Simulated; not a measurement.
# Pt4Bi8, r2SCAN: a self-consistent calculation at fixed positions

Program: an electronic-structure code (development build), plane waves with its own PAW datasets. The cell is strained, with displaced atoms. It was generated, and needn't be a real material.

## Input

Lengths are in Å, energies in eV and positions fractional. Keys for the starting density, mixing and convergence are left out.

```yaml
crystal:
  lattice:
    - [6.629999, -0.12008, -0.074899]
    - [-0.12008, 6.465706, 0.079199]
    - [-0.074899, 0.079199, 6.605407]
  atoms:
    - { symbol: Pt, position: [0.998983, 0.99389, 0.998488] }
    - { symbol: Pt, position: [0.496693, 0.000775, 0.498862] }
    - { symbol: Pt, position: [0.500105, 0.499938, 0.99351] }
    - { symbol: Pt, position: [0.000462, 0.495805, 0.500618] }
    - { symbol: Bi, position: [0.361387, 0.369929, 0.369346] }
    - { symbol: Bi, position: [0.13517, 0.63472, 0.86944] }
    - { symbol: Bi, position: [0.864814, 0.135593, 0.635612] }
    - { symbol: Bi, position: [0.637882, 0.858251, 0.128927] }
    - { symbol: Bi, position: [0.632652, 0.620442, 0.628727] }
    - { symbol: Bi, position: [0.865981, 0.363698, 0.123569] }
    - { symbol: Bi, position: [0.122576, 0.864765, 0.375421] }
    - { symbol: Bi, position: [0.366888, 0.134726, 0.869503] }
kpoints:
  mp_grid: { grid: [3, 3, 3], shift: [0.0, 0.0, 0.5] }
magnetization:
  spin_polarized: false
scf:
  occupations: { method: fermi_dirac }
  lower_state_search: "off"
hamiltonian:
  pseudopotentials: { kind: paw }
  xc: r2scan
basis:
  ecutwfc: 500
```

## Result

- Free energy: -149437.5217 eV per cell, -12453.1268 eV per atom (its zero depends on the PAW datasets)
- Energy extrapolated to zero smearing: -149437.4618 eV per cell
- Valence electrons: 192
- k-points at the start of the run: 14
- Spin: not polarised

Electrons near each atom are the smooth valence density's integral over a sphere (radii in Å: Pt 1.40, Bi 1.40). The spheres may overlap, only waves up to 11 Å⁻¹ are summed, and the values aren't ionic charges.

| Atom | Electrons |
|---|---|
| Pt 1 | 17.24 |
| Pt 2 | 17.16 |
| Pt 3 | 17.29 |
| Pt 4 | 17.26 |
| Bi 5 | 12.98 |
| Bi 6 | 12.98 |
| Bi 7 | 13.01 |
| Bi 8 | 12.98 |
| Bi 9 | 12.98 |
| Bi 10 | 12.96 |
| Bi 11 | 13.00 |
| Bi 12 | 12.97 |

Long-wave Fourier components of the smooth valence density, as the integral over the cell of the density times exp(-iG·r), in electrons:

| h k l | d, Å | Re | Im |
|---|---|---|---|
| 1 0 0 | 6.625 | 0.90 | 0.31 |
| 0 0 1 | 6.603 | 0.33 | 1.73 |
| 0 1 0 | 6.461 | -1.49 | -0.17 |
| 1 0 -1 | 4.729 | -0.37 | 1.61 |
| 1 -1 0 | 4.712 | 1.27 | -0.69 |
| 0 1 1 | 4.673 | 1.45 | 0.29 |
| 1 0 1 | 4.626 | -0.03 | 0.38 |
| 0 1 -1 | 4.564 | -0.73 | 1.33 |
| 1 1 0 | 4.544 | 1.21 | 0.69 |
| 1 -1 -1 | 3.896 | 27.7 | 1.18 |
| 1 -1 1 | 3.777 | 29.1 | -0.48 |
| 1 1 1 | 3.746 | 28.4 | 2.10 |
| 1 1 -1 | 3.741 | 27.2 | -1.52 |
| 2 0 0 | 3.313 | 40.1 | 0.49 |

This state isn't known to be the ground state.
